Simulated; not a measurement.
# Er2As4Cu2, r2SCAN: a self-consistent calculation at fixed positions

Program: an electronic-structure code (development build), plane waves with its own PAW datasets. The cell is a known structure type with other elements put in, at an estimated volume. It was generated, and needn't be a real material.

## Input

Lengths are in Å, energies in eV and positions fractional. Keys for the starting density, mixing and convergence are left out.

```yaml
crystal:
  lattice:
    - [3.880754, 0.0, 0.0]
    - [0.0, 3.880754, 0.0]
    - [0.0, 0.0, 9.862584]
  atoms:
    - { symbol: Er, position: [0.25, 0.25, 0.23757] }
    - { symbol: Er, position: [0.75, 0.75, 0.76243] }
    - { symbol: As, position: [0.75, 0.25, 0.0] }
    - { symbol: As, position: [0.25, 0.75, 0.0] }
    - { symbol: As, position: [0.75, 0.75, 0.33914] }
    - { symbol: As, position: [0.25, 0.25, 0.66086] }
    - { symbol: Cu, position: [0.75, 0.25, 0.5] }
    - { symbol: Cu, position: [0.25, 0.75, 0.5] }
kpoints:
  mp_grid: { grid: [5, 5, 2], shift: [0.0, 0.0, 0.0] }
magnetization:
  spin_polarized: false
scf:
  occupations: { method: fermi_dirac }
  lower_state_search: standard
hamiltonian:
  pseudopotentials: { kind: paw }
  xc: r2scan
basis:
  ecutwfc: 500
```

## Result

- Free energy: -56920.8932 eV per cell, -7115.1117 eV per atom (its zero depends on the PAW datasets)
- Energy extrapolated to zero smearing: -56920.5274 eV per cell
- Valence electrons: 142
- k-points at the start of the run: 26 (the crystal's symmetry wasn't imposed)
- Spin: not polarised

Electrons near each atom are the smooth valence density's integral over a sphere (radii in Å: Er 1.40, As 1.40, Cu 1.40). The spheres may overlap, only waves up to 11 Å⁻¹ are summed, and the values aren't ionic charges.

| Atom | Electrons |
|---|---|
| Er 1 | 20.00 |
| Er 2 | 20.00 |
| As 3 | 14.07 |
| As 4 | 14.07 |
| As 5 | 14.34 |
| As 6 | 14.34 |
| Cu 7 | 18.69 |
| Cu 8 | 18.69 |

Long-wave Fourier components of the smooth valence density, as its integral over the cell times exp(-iG·r), in electrons:

| h k l | d, Å | Re | Im |
|---|---|---|---|
| 0 0 1 | 9.863 | -20.2 | 0.00 |
| 0 0 2 | 4.931 | 12.1 | 0.00 |
| 0 1 1 | 3.611 | -13.1 | 0.00 |
| 0 1 -1 | 3.611 | 13.1 | 0.00 |
| 1 0 1 | 3.611 | -13.1 | 0.00 |
| 1 0 -1 | 3.611 | 13.1 | 0.00 |
| 0 0 3 | 3.288 | 4.91 | 0.00 |
| 0 1 2 | 3.050 | -22.9 | 0.00 |
| 0 1 -2 | 3.050 | 22.9 | 0.00 |
| 1 0 2 | 3.050 | -22.9 | 0.00 |
| 1 0 -2 | 3.050 | 22.9 | 0.00 |
| 1 1 0 | 2.744 | 0.70 | 0.00 |
| 1 -1 0 | 2.744 | -0.70 | 0.00 |
| 1 1 1 | 2.644 | -1.28 | 0.00 |

This state isn't known to be the ground state.
